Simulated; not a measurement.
# Mo2Ta2N2, HSE06: a self-consistent calculation at fixed positions

Program: an electronic-structure code (development build), plane waves with its own PAW datasets. The cell is strained, with displaced atoms. It was generated, and needn't be a real material.

## Input

Lengths are in Å, energies in eV and positions fractional. Keys for the starting density, mixing and convergence are left out.

```yaml
crystal:
  lattice:
    - [3.153809, -0.013081, -0.021618]
    - [-0.013081, 3.154703, -0.007009]
    - [-0.05473, -0.017745, 7.907837]
  atoms:
    - { symbol: Mo, position: [0.022829, 0.442137, 0.90587], spin: 2.0 }
    - { symbol: Mo, position: [0.493107, 0.967262, 0.088947], spin: 2.0 }
    - { symbol: Ta, position: [0.952384, 0.526035, 0.331531], spin: 0.0 }
    - { symbol: Ta, position: [0.551414, 0.005434, 0.674892], spin: 0.0 }
    - { symbol: "N", position: [0.009486, 0.478989, 0.618341], spin: 0.0 }
    - { symbol: "N", position: [0.484243, 0.982044, 0.38051], spin: 0.0 }
kpoints:
  mp_grid: { grid: [6, 6, 3], shift: [0, 0, 0] }
magnetization:
  spin_polarized: true
scf:
  occupations: { method: gaussian, width: 0.0253 }
hamiltonian:
  pseudopotentials: { kind: paw }
  xc: hse06
total_charge: -1
basis:
  ecutwfc: 420
```

## Result

- Free energy: -30533.3281 eV per cell, -5088.8880 eV per atom (its zero depends on the PAW datasets)
- Energy extrapolated to zero smearing: -30533.3280 eV per cell
- Valence electrons: 65
- k-points at the start of the run: 56
- Spin: collinear, with every site's spin moment under 0.01 μB

Electrons near each atom are the smooth valence density's integral over a sphere (radii in Å: Mo 1.40, Ta 1.40, N 1.02). The spheres may overlap, only waves up to 11 Å⁻¹ are summed, and the values aren't ionic charges.

| Atom | Electrons |
|---|---|
| Mo 1 | 13.09 |
| Mo 2 | 13.04 |
| Ta 3 | 11.45 |
| Ta 4 | 11.47 |
| N 5 | 5.06 |
| N 6 | 5.05 |

Long-wave Fourier components of the smooth valence density, as its integral over the cell times exp(-iG·r), in electrons:

| h k l | d, Å | Re | Im |
|---|---|---|---|
| 0 0 1 | 7.907 | 3.59 | 0.55 |
| 0 0 2 | 3.954 | -0.84 | 0.65 |
| 0 1 0 | 3.155 | 0.47 | -0.42 |
| 1 0 0 | 3.154 | -0.02 | 2.24 |
| 1 0 -1 | 2.943 | -0.62 | -4.56 |
| 0 1 -1 | 2.935 | -3.41 | -0.15 |
| 0 1 1 | 2.925 | 4.61 | -2.44 |
| 1 0 1 | 2.915 | -0.28 | -0.62 |
| 0 0 3 | 2.636 | 12.5 | -0.73 |
| 1 0 -2 | 2.482 | -0.76 | -15.7 |
| 0 1 -2 | 2.471 | -1.54 | 12.6 |
| 0 1 2 | 2.460 | 1.60 | -13.7 |
| 1 0 2 | 2.449 | 0.67 | 10.8 |
| 1 -1 0 | 2.240 | -22.5 | 3.18 |

This state isn't known to be the ground state.
